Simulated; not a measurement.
# SnTiPt, r2SCANh: a self-consistent calculation at fixed positions

Program: an electronic-structure code (development build), plane waves with its own PAW datasets. The cell matches entry 1522660 of the Crystallography Open Database, at 1.012 times its volume per atom.

## Input

Lengths are in Å, energies in eV and positions fractional. Keys for the starting density, mixing and convergence are left out.

```yaml
crystal:
  lattice:
    - [0.0, 3.092561, 3.092561]
    - [3.092561, 0.0, 3.092561]
    - [3.092561, 3.092561, 0.0]
  atoms:
    - { symbol: Sn, position: [0.5, 0.5, 0.5] }
    - { symbol: Ti, position: [0.0, 0.0, 0.0], spin: 1.0 }
    - { symbol: Pt, position: [0.25, 0.25, 0.25] }
kpoints:
  mp_grid: { grid: [3, 3, 3], shift: [0, 0, 0] }
magnetization:
  spin_polarized: true
scf:
  occupations: { method: fermi_dirac }
hamiltonian:
  pseudopotentials: { kind: paw }
  xc: r2scanh
basis:
  ecutwfc: 500
```

## Result

The hybrid ran on the mesh above. Its free energy and density were then corrected to a 5×5×5 mesh, by adding the change that an r2SCAN run showed between the two meshes.

- Free energy: -21080.6570 eV per cell, -7026.8857 eV per atom (its zero depends on the PAW datasets)
- Valence electrons: 44
- k-points at the start of the run: 4
- Spin: collinear, with every site's spin moment under 0.01 μB

Electrons near each atom are the smooth valence density's integral over a sphere (radii in Å: Sn 1.40, Ti 1.40, Pt 1.40). The spheres may overlap, only waves up to 11 Å⁻¹ are summed, and the values aren't ionic charges.

| Atom | Electrons |
|---|---|
| Sn 1 | 12.48 |
| Ti 2 | 10.76 |
| Pt 3 | 17.33 |

Long-wave Fourier components of the smooth valence density, as the integral over the cell of the density times exp(-iG·r), in electrons:

| h k l | d, Å | Re | Im |
|---|---|---|---|
| 1 1 1 | 3.571 | -1.18 | 12.5 |
| 0 1 0 | 3.571 | -1.18 | -12.5 |
| 1 0 0 | 3.571 | -1.18 | -12.5 |
| 0 0 1 | 3.571 | -1.18 | -12.5 |
| 0 1 1 | 3.093 | 4.55 | 0.00 |
| 1 0 1 | 3.093 | 4.55 | 0.00 |
| 1 1 0 | 3.093 | 4.55 | 0.00 |
| 1 1 2 | 2.187 | 18.5 | 0.00 |
| 1 -1 0 | 2.187 | 18.5 | 0.00 |
| 0 1 -1 | 2.187 | 18.5 | 0.00 |
| 1 0 -1 | 2.187 | 18.5 | 0.00 |
| 1 2 1 | 2.187 | 18.5 | 0.00 |
| 2 1 1 | 2.187 | 18.5 | 0.00 |
| 1 2 2 | 1.865 | -0.38 | -5.42 |

This state isn't known to be the ground state.
